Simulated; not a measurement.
# Li4O8W2, PBE: a self-consistent calculation at fixed positions

Program: an electronic-structure code (development build), plane waves with its own PAW datasets. The cell is disordered. It was generated, and needn't be a real material.

## Input

Lengths are in Å, energies in eV and positions fractional. Keys for the starting density, mixing and convergence are left out.

```yaml
crystal:
  lattice:
    - [4.302463, 0.625031, -0.062557]
    - [-0.310591, 6.747233, -0.174288]
    - [0.639853, -1.497826, 5.215457]
  atoms:
    - { symbol: Li, position: [0.838557, 0.509712, 0.593385] }
    - { symbol: Li, position: [0.126593, 0.520188, 0.18143] }
    - { symbol: Li, position: [0.503212, 0.262199, 0.285043] }
    - { symbol: Li, position: [0.828314, 0.13473, 0.567219] }
    - { symbol: O, position: [0.693081, 0.410667, 0.012541] }
    - { symbol: O, position: [0.355406, 0.563218, 0.534106] }
    - { symbol: O, position: [0.575384, 0.038306, 0.845309] }
    - { symbol: O, position: [0.098253, 0.75627, 0.744184] }
    - { symbol: W, position: [0.370537, 0.881939, 0.455455] }
    - { symbol: W, position: [0.053309, 0.104193, 0.001861] }
    - { symbol: O, position: [0.5279, 0.651623, 0.01946] }
    - { symbol: O, position: [0.171633, 0.78085, 0.053305] }
    - { symbol: O, position: [0.364413, 0.354834, 0.81108] }
    - { symbol: O, position: [0.81302, 0.775676, 0.177271] }
kpoints:
  mp_grid: { grid: [4, 3, 4], shift: [0.0, 0.0, 0.5] }
magnetization:
  spin_polarized: false
scf:
  occupations: { method: fermi_dirac }
  lower_state_search: "off"
hamiltonian:
  pseudopotentials: { kind: paw }
  xc: pbe
basis:
  ecutwfc: 420
```

## Result

- Free energy: -26103.6851 eV per cell, -1864.5489 eV per atom (its zero depends on the PAW datasets)
- Energy extrapolated to zero smearing: -26103.5461 eV per cell
- Valence electrons: 88
- k-points at the start of the run: 24
- Spin: not polarised

Electrons near each atom are the smooth valence density's integral over a sphere (radii in Å: Li 1.40, O 0.95, W 1.40). The spheres may overlap, only waves up to 11 Å⁻¹ are summed, and the values aren't ionic charges.

| Atom | Electrons |
|---|---|
| Li 1 | 2.72 |
| Li 2 | 3.27 |
| Li 3 | 3.04 |
| Li 4 | 3.00 |
| O 5 | 5.46 |
| O 6 | 5.51 |
| O 7 | 5.52 |
| O 8 | 5.51 |
| W 9 | 11.98 |
| W 10 | 11.98 |
| O 11 | 5.46 |
| O 12 | 5.59 |
| O 13 | 5.36 |
| O 14 | 5.51 |

Long-wave Fourier components of the smooth valence density, as its integral over the cell times exp(-iG·r), in electrons:

| h k l | d, Å | Re | Im |
|---|---|---|---|
| 0 1 0 | 6.388 | 5.58 | 11.1 |
| 0 0 1 | 5.181 | 14.4 | 3.05 |
| 0 1 -1 | 4.828 | -5.64 | -6.53 |
| 1 0 0 | 4.306 | -5.32 | -10.8 |
| 1 1 0 | 3.795 | 13.5 | -2.87 |
| 0 1 1 | 3.522 | 6.08 | -5.47 |
| 1 0 1 | 3.483 | 11.9 | 4.69 |
| 1 -1 0 | 3.382 | -1.07 | -2.44 |
| 1 1 -1 | 3.217 | 11.7 | -3.76 |
| 1 -1 1 | 3.210 | 13.9 | -6.59 |
| 0 2 -1 | 3.201 | -7.67 | -12.0 |
| 0 2 0 | 3.194 | -1.89 | 0.20 |
| 1 0 -1 | 3.163 | 4.39 | 7.80 |
| 1 1 1 | 2.926 | -2.64 | 1.00 |

This state isn't known to be the ground state.
